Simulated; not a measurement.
# Cd6Tb2, PBE: a self-consistent calculation at fixed positions

Program: an electronic-structure code (development build), plane waves with its own PAW datasets. The cell is strained, with displaced atoms. It was generated, and needn't be a real material.

## Input

Lengths are in Å, energies in eV and positions fractional. Keys for the starting density, mixing and convergence are left out.

```yaml
crystal:
  lattice:
    - [3.479046, 5.419995, -0.110246]
    - [3.347809, -5.336695, 0.032287]
    - [0.054313, 0.063029, -4.793679]
  atoms:
    - { symbol: Cd, position: [0.281206, 0.115681, 0.769415] }
    - { symbol: Cd, position: [0.728505, 0.878352, 0.226788] }
    - { symbol: Cd, position: [0.127201, 0.321209, 0.25911] }
    - { symbol: Cd, position: [0.8972, 0.685653, 0.726815] }
    - { symbol: Cd, position: [0.826088, 0.166132, 0.749265] }
    - { symbol: Cd, position: [0.231033, 0.82462, 0.254071] }
    - { symbol: Tb, position: [0.371857, 0.652125, 0.728486] }
    - { symbol: Tb, position: [0.617381, 0.361992, 0.238792] }
kpoints:
  mp_grid: { grid: [3, 3, 4], shift: [0.5, 0.0, 0.0] }
magnetization:
  spin_polarized: false
scf:
  occupations: { method: fermi_dirac }
  lower_state_search: "off"
hamiltonian:
  pseudopotentials: { kind: paw }
  xc: pbe
basis:
  ecutwfc: 420
```

## Result

- Free energy: -69405.6455 eV per cell, -8675.7057 eV per atom (its zero depends on the PAW datasets)
- Energy extrapolated to zero smearing: -69404.7814 eV per cell
- Valence electrons: 158
- k-points at the start of the run: 19
- Spin: not polarised

Electrons near each atom are the smooth valence density's integral over a sphere (radii in Å: Cd 1.40, Tb 1.40). The spheres may overlap, only waves up to 11 Å⁻¹ are summed, and the values aren't ionic charges.

| Atom | Electrons |
|---|---|
| Cd 1 | 18.89 |
| Cd 2 | 18.88 |
| Cd 3 | 18.89 |
| Cd 4 | 18.86 |
| Cd 5 | 18.83 |
| Cd 6 | 18.89 |
| Tb 7 | 16.95 |
| Tb 8 | 16.90 |

Long-wave Fourier components of the smooth valence density, as its integral over the cell times exp(-iG·r), in electrons:

| h k l | d, Å | Re | Im |
|---|---|---|---|
| 1 0 0 | 5.825 | 7.66 | -4.54 |
| 0 1 0 | 5.700 | 8.46 | 2.19 |
| 1 -1 0 | 5.376 | 1.87 | 3.27 |
| 0 0 1 | 4.792 | -0.40 | -0.17 |
| 1 0 1 | 3.762 | -2.85 | 8.41 |
| 0 1 1 | 3.676 | 3.08 | -0.60 |
| 0 1 -1 | 3.659 | 5.77 | -6.24 |
| 1 0 -1 | 3.642 | -2.22 | -4.43 |
| 1 -1 1 | 3.624 | 8.51 | -1.46 |
| 1 -1 -1 | 3.532 | -4.39 | -0.59 |
| 1 1 0 | 3.412 | 3.93 | -1.65 |
| 2 -1 0 | 3.205 | -6.29 | 10.5 |
| 1 -2 0 | 3.142 | -6.24 | 7.90 |
| 2 0 0 | 2.913 | -41.5 | 8.73 |

This state isn't known to be the ground state.
